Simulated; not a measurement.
# B2Tb, r2SCAN +U: a self-consistent calculation at fixed positions

Program: an electronic-structure code (development build), plane waves with its own PAW datasets. The cell is strained, with displaced atoms. It was generated, and needn't be a real material.

## Input

Lengths are in Å, energies in eV and positions fractional. Keys for the starting density, mixing and convergence are left out.

```yaml
crystal:
  lattice:
    - [3.304751, 0.004179, 0.043025]
    - [-1.648757, 2.862957, -0.052028]
    - [0.050758, -0.041571, 3.932249]
  atoms:
    - { symbol: B, position: [0.323256, 0.66126, 0.509369] }
    - { symbol: B, position: [0.659616, 0.315284, 0.491487] }
    - { symbol: Tb, position: [0.991334, 0.023845, 0.963518] }
kpoints:
  mp_grid: { grid: [6, 6, 5], shift: [0.0, 0.5, 0.0] }
magnetization:
  spin_polarized: true
scf:
  occupations: { method: fermi_dirac }
hamiltonian:
  pseudopotentials: { kind: paw }
  xc: r2scan
  hubbard:
    projectors: all-electron-ortho-atomic
    sites: [{ species: Tb, l: f, u_eff: 5.07 }]
basis:
  ecutwfc: 500
```

## Result

- Free energy: -10271.4370 eV per cell, -3423.8123 eV per atom (its zero depends on the PAW datasets)
- Energy extrapolated to zero smearing: -10271.4190 eV per cell
- Valence electrons: 25
- k-points at the start of the run: 90
- Spin: collinear
- Total spin moment of the cell: about 6.3 μB

Electrons near each atom are the smooth valence density's integral over a sphere (radii in Å: B 1.15, Tb 1.40). The spheres may overlap, only waves up to 11 Å⁻¹ are summed, and the values aren't ionic charges. The spin moments are the program's own, from other spheres that don't overlap.

| Atom | Electrons | Spin moment, μB |
|---|---|---|
| B 1 | 2.96 | -0.02 |
| B 2 | 2.95 | -0.02 |
| Tb 3 | 16.94 | 6.07 |

Eigenvalues of the Hubbard occupation matrices (spin up; spin down):

- Tb 3 4f: 1.00 1.00 1.00 1.00 1.00 1.00 1.00; 0.00 0.00 0.00 0.00 0.01 0.01 0.99

Long-wave Fourier components of the smooth valence density, as the integral over the cell of the density times exp(-iG·r), in electrons:

| h k l | d, Å | Re | Im |
|---|---|---|---|
| 0 0 1 | 3.931 | 9.51 | 3.18 |
| 1 0 0 | 2.866 | 9.75 | 0.53 |
| 0 1 0 | 2.865 | 9.72 | -1.75 |
| 1 -1 0 | 2.858 | 9.38 | 2.28 |
| 1 -1 1 | 2.349 | 9.19 | 3.82 |
| 0 1 -1 | 2.339 | 9.36 | -3.28 |
| 1 0 1 | 2.329 | 9.64 | 2.57 |
| 1 0 -1 | 2.303 | 9.56 | -1.50 |
| 0 1 1 | 2.292 | 9.56 | 0.74 |
| 1 -1 -1 | 2.276 | 9.79 | -0.22 |
| 0 0 2 | 1.965 | 7.39 | 3.22 |
| 1 1 0 | 1.655 | 5.76 | -0.50 |
| 2 -1 0 | 1.652 | 5.59 | 1.43 |
| 1 -2 0 | 1.651 | 5.42 | 1.90 |

This state isn't known to be the ground state. An open f shell has many self-consistent states, and a run often ends in a higher one.
